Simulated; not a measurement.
# GaHGeCa, PBE: a self-consistent calculation at fixed positions

Program: an electronic-structure code (development build), plane waves with its own PAW datasets. The cell matches entry 4124018 of the Crystallography Open Database, at 1.035 times its volume per atom.

## Input

Lengths are in Å, energies in eV and positions fractional. Keys for the starting density, mixing and convergence are left out.

```yaml
crystal:
  lattice:
    - [2.099112, 3.635764, 0.0]
    - [-2.099112, 3.635764, 0.0]
    - [0.0, 0.0, 4.854219]
  atoms:
    - { symbol: Ga, position: [0.6667, 0.6666, 0.5652] }
    - { symbol: H, position: [0.6667, 0.6666, 0.9293] }
    - { symbol: Ge, position: [0.3333, 0.3334, 0.4243] }
    - { symbol: Ca, position: [0.0, 0.0, 0.0] }
kpoints:
  mp_grid: { grid: [5, 5, 4], shift: [0.0, 0.0, 0.5] }
magnetization:
  spin_polarized: false
scf:
  occupations: { method: gaussian, width: 0.1202 }
  lower_state_search: "off"
hamiltonian:
  pseudopotentials: { kind: paw }
  xc: pbe
basis:
  ecutwfc: 420
```

## Result

- Free energy: -9912.3971 eV per cell, -2478.0993 eV per atom (its zero depends on the PAW datasets)
- Energy extrapolated to zero smearing: -9912.3971 eV per cell
- Valence electrons: 38
- k-points at the start of the run: 30
- Spin: not polarised

Electrons near each atom are the smooth valence density's integral over a sphere (radii in Å: Ga 1.40, H 0.66, Ge 1.40, Ca 1.40). The spheres may overlap, only waves up to 11 Å⁻¹ are summed, and the values aren't ionic charges.

| Atom | Electrons |
|---|---|
| Ga 1 | 12.24 |
| H 2 | 0.67 |
| Ge 3 | 13.08 |
| Ca 4 | 8.41 |

Long-wave Fourier components of the smooth valence density, as its integral over the cell times exp(-iG·r), in electrons:

| h k l | d, Å | Re | Im |
|---|---|---|---|
| 0 0 1 | 4.854 | -12.4 | -0.70 |
| 0 1 0 | 3.636 | -4.38 | 0.00 |
| 1 0 0 | 3.636 | -4.37 | 0.00 |
| 1 1 0 | 3.636 | -4.37 | 0.00 |
| 0 1 1 | 2.910 | 6.31 | 1.03 |
| 0 1 -1 | 2.910 | 20.6 | 0.50 |
| 1 0 1 | 2.910 | 6.30 | 1.03 |
| 1 0 -1 | 2.910 | 20.6 | 0.50 |
| 1 1 1 | 2.910 | 20.6 | -0.50 |
| 1 1 -1 | 2.910 | 6.30 | -1.03 |
| 0 0 2 | 2.427 | 15.3 | 1.45 |
| 1 2 0 | 2.099 | 19.0 | 0.00 |
| 1 -1 0 | 2.099 | 19.0 | 0.00 |
| 2 1 0 | 2.099 | 19.0 | 0.00 |

This state isn't known to be the ground state.
